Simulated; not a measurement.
# Al, PBE: a self-consistent calculation at fixed positions

Program: an electronic-structure code (development build), plane waves with its own PAW datasets. The system is an isolated atom, molecule or cluster in a periodic box.

## Input

Lengths are in Å, energies in eV and positions fractional. Keys for the starting density, mixing and convergence are left out.

```yaml
crystal:
  lattice:
    - [10.025654, 0.0, 0.0]
    - [0.0, 8.277126, 0.0]
    - [0.0, 0.0, 9.311533]
  atoms:
    - { symbol: Al, position: [0.66195, 0.015491, 0.955464] }
kpoints:
  mp_grid: { grid: [1, 1, 1], shift: [0.0, 0.0, 0.0] }
magnetization:
  spin_polarized: false
scf:
  occupations: { method: fermi_dirac }
  lower_state_search: "off"
hamiltonian:
  pseudopotentials: { kind: paw }
  xc: pbe
basis:
  ecutwfc: 420
```

## Result

- Free energy: -534.0153 eV per cell, -534.0153 eV per atom (its zero depends on the PAW datasets)
- Energy extrapolated to zero smearing: -533.8807 eV per cell
- Valence electrons: 3
- k-points at the start of the run: 1
- Spin: not polarised

Electrons near each atom are the smooth valence density's integral over a sphere (radii in Å: Al 1.40). The spheres may overlap, only waves up to 11 Å⁻¹ are summed, and the values aren't ionic charges.

| Atom | Electrons |
|---|---|
| Al 1 | 1.54 |

Long-wave Fourier components of the smooth valence density, as its integral over the cell times exp(-iG·r), in electrons:

| h k l | d, Å | Re | Im |
|---|---|---|---|
| 1 0 0 | 10.026 | -1.32 | 2.13 |
| 0 0 1 | 9.312 | 2.35 | 0.68 |
| 0 1 0 | 8.277 | 2.34 | -0.23 |
| 1 0 1 | 6.823 | -1.52 | 1.38 |
| 1 0 -1 | 6.823 | -0.56 | 1.98 |
| 1 1 0 | 6.383 | -0.87 | 1.77 |
| 1 -1 0 | 6.383 | -1.20 | 1.57 |
| 0 1 1 | 6.186 | 1.90 | 0.35 |
| 0 1 -1 | 6.186 | 1.79 | -0.71 |
| 1 1 1 | 5.265 | -1.09 | 1.21 |
| 1 1 -1 | 5.265 | -0.29 | 1.61 |
| 1 -1 1 | 5.265 | -1.31 | 0.97 |
| 1 -1 -1 | 5.265 | -0.59 | 1.52 |
| 2 0 0 | 5.013 | -0.67 | -1.34 |

This state isn't known to be the ground state.
